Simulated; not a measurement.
# B2Se2Hf2, a composed functional: a self-consistent calculation at fixed positions

Program: an electronic-structure code (development build), plane waves with its own PAW datasets. The cell is a known structure type with other elements put in, at an estimated volume. It was generated, and needn't be a real material.

## Input

Lengths are in Å, energies in eV and positions fractional. Keys for the starting density, mixing and convergence are left out.

```yaml
crystal:
  lattice:
    - [3.406813, 0.0, 0.0]
    - [0.0, 3.406813, 0.0]
    - [0.0, 0.0, 7.742757]
  atoms:
    - { symbol: B, position: [0.0, 0.0, 0.0] }
    - { symbol: B, position: [0.5, 0.5, 0.0] }
    - { symbol: Se, position: [0.0, 0.5, 0.615] }
    - { symbol: Se, position: [0.5, 0.0, 0.385] }
    - { symbol: Hf, position: [0.0, 0.5, 0.269] }
    - { symbol: Hf, position: [0.5, 0.0, 0.731] }
kpoints:
  mp_grid: { grid: [3, 3, 1], shift: [0, 0, 0] }
magnetization:
  spin_polarized: false
scf:
  occupations: { method: methfessel_paxton, width: 0.0155 }
hamiltonian:
  pseudopotentials: { kind: paw }
  xc:
    exchange: pbe
    correlation: pbe
    exx: { coeff: 0.281, omega: 0.269 }
basis:
  ecutwfc: 420
```

## Result

The hybrid ran on the mesh above. Its free energy and density were then corrected to a 5×5×3 mesh, by adding the change that a PBE run showed between the two meshes.

- Free energy: -42698.1363 eV per cell, -7116.3560 eV per atom (its zero depends on the PAW datasets)
- Valence electrons: 90
- k-points at the start of the run: 3
- Spin: not polarised

Electrons near each atom are the smooth valence density's integral over a sphere (radii in Å: B 1.15, Se 1.40, Hf 1.40). The spheres may overlap, only waves up to 11 Å⁻¹ are summed, and the values aren't ionic charges.

| Atom | Electrons |
|---|---|
| B 1 | 2.33 |
| B 2 | 2.33 |
| Se 3 | 15.58 |
| Se 4 | 15.58 |
| Hf 5 | 24.21 |
| Hf 6 | 24.21 |

Long-wave Fourier components of the smooth valence density, as its integral over the cell times exp(-iG·r), in electrons:

| h k l | d, Å | Re | Im |
|---|---|---|---|
| 0 0 1 | 7.743 | -22.8 | 0.00 |
| 0 0 2 | 3.871 | -32.1 | 0.00 |
| 0 1 1 | 3.118 | 0.00 | 20.6 |
| 0 1 -1 | 3.118 | 0.00 | -20.6 |
| 1 0 1 | 3.118 | 0.00 | -20.6 |
| 1 0 -1 | 3.118 | 0.00 | 20.6 |
| 0 0 3 | 2.581 | 23.6 | 0.00 |
| 0 1 2 | 2.558 | 0.00 | 12.0 |
| 0 1 -2 | 2.558 | 0.00 | -12.0 |
| 1 0 2 | 2.558 | 0.00 | -12.0 |
| 1 0 -2 | 2.558 | 0.00 | 12.0 |
| 1 1 0 | 2.409 | -46.2 | 0.00 |
| 1 -1 0 | 2.409 | -46.2 | 0.00 |
| 1 1 1 | 2.300 | 18.2 | 0.00 |

This state isn't known to be the ground state.
